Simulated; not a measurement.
# YTl2Ru3, a composed functional: a self-consistent calculation at fixed positions

Program: an electronic-structure code (development build), plane waves with its own PAW datasets. The cell is a known structure type with other elements put in, then strained and with its atoms displaced. It was generated, and needn't be a real material.

## Input

Lengths are in Å, energies in eV and positions fractional. Keys for the starting density, mixing and convergence are left out.

```yaml
crystal:
  lattice:
    - [6.533592, -0.014604, -0.098639]
    - [-3.279444, 5.52697, -0.130116]
    - [-0.054493, -0.114465, 3.548801]
  atoms:
    - { symbol: "Y", position: [0.012044, 0.001857, 0.005075] }
    - { symbol: Tl, position: [0.33489, 0.675185, 0.013707] }
    - { symbol: Tl, position: [0.68996, 0.353596, 0.991901] }
    - { symbol: Ru, position: [0.49034, 0.019058, 0.525032] }
    - { symbol: Ru, position: [0.50432, 0.490324, 0.524029] }
    - { symbol: Ru, position: [0.980188, 0.493616, 0.486875] }
kpoints:
  mp_grid: { grid: [3, 3, 5], shift: [0.0, 0.0, 0.5] }
magnetization:
  spin_polarized: false
scf:
  occupations: { method: fermi_dirac }
  lower_state_search: "off"
hamiltonian:
  pseudopotentials: { kind: paw }
  xc: { exchange: b88, correlation: lda }
basis:
  ecutwfc: 420
```

## Result

- Free energy: -44897.8427 eV per cell, -7482.9738 eV per atom (its zero depends on the PAW datasets)
- Energy extrapolated to zero smearing: -44897.7233 eV per cell
- Valence electrons: 85
- k-points at the start of the run: 23
- Spin: not polarised

Electrons near each atom are the smooth valence density's integral over a sphere (radii in Å: Y 1.40, Tl 1.40, Ru 1.40). The spheres may overlap, only waves up to 11 Å⁻¹ are summed, and the values aren't ionic charges.

| Atom | Electrons |
|---|---|
| Y 1 | 8.65 |
| Tl 2 | 11.74 |
| Tl 3 | 12.10 |
| Ru 4 | 15.23 |
| Ru 5 | 15.17 |
| Ru 6 | 15.35 |

Long-wave Fourier components of the smooth valence density, as its integral over the cell times exp(-iG·r), in electrons:

| h k l | d, Å | Re | Im |
|---|---|---|---|
| 1 -1 0 | 5.634 | -16.3 | -5.54 |
| 1 0 0 | 5.604 | -14.7 | 1.31 |
| 0 1 0 | 5.511 | -16.6 | -2.10 |
| 0 0 1 | 3.542 | -10.8 | 2.03 |
| 2 -1 0 | 3.266 | 10.0 | -0.30 |
| 1 -2 0 | 3.210 | 10.5 | 0.14 |
| 1 1 0 | 3.194 | 9.74 | -3.72 |
| 1 0 -1 | 3.078 | 9.56 | 3.05 |
| 0 1 -1 | 3.071 | 6.66 | 2.02 |
| 1 -1 1 | 3.008 | 8.55 | 3.74 |
| 1 -1 -1 | 2.990 | 6.23 | 2.23 |
| 1 0 1 | 2.917 | 7.71 | -4.50 |
| 0 1 1 | 2.896 | 8.32 | 3.38 |
| 2 -2 0 | 2.817 | 25.5 | 2.36 |

This state isn't known to be the ground state.
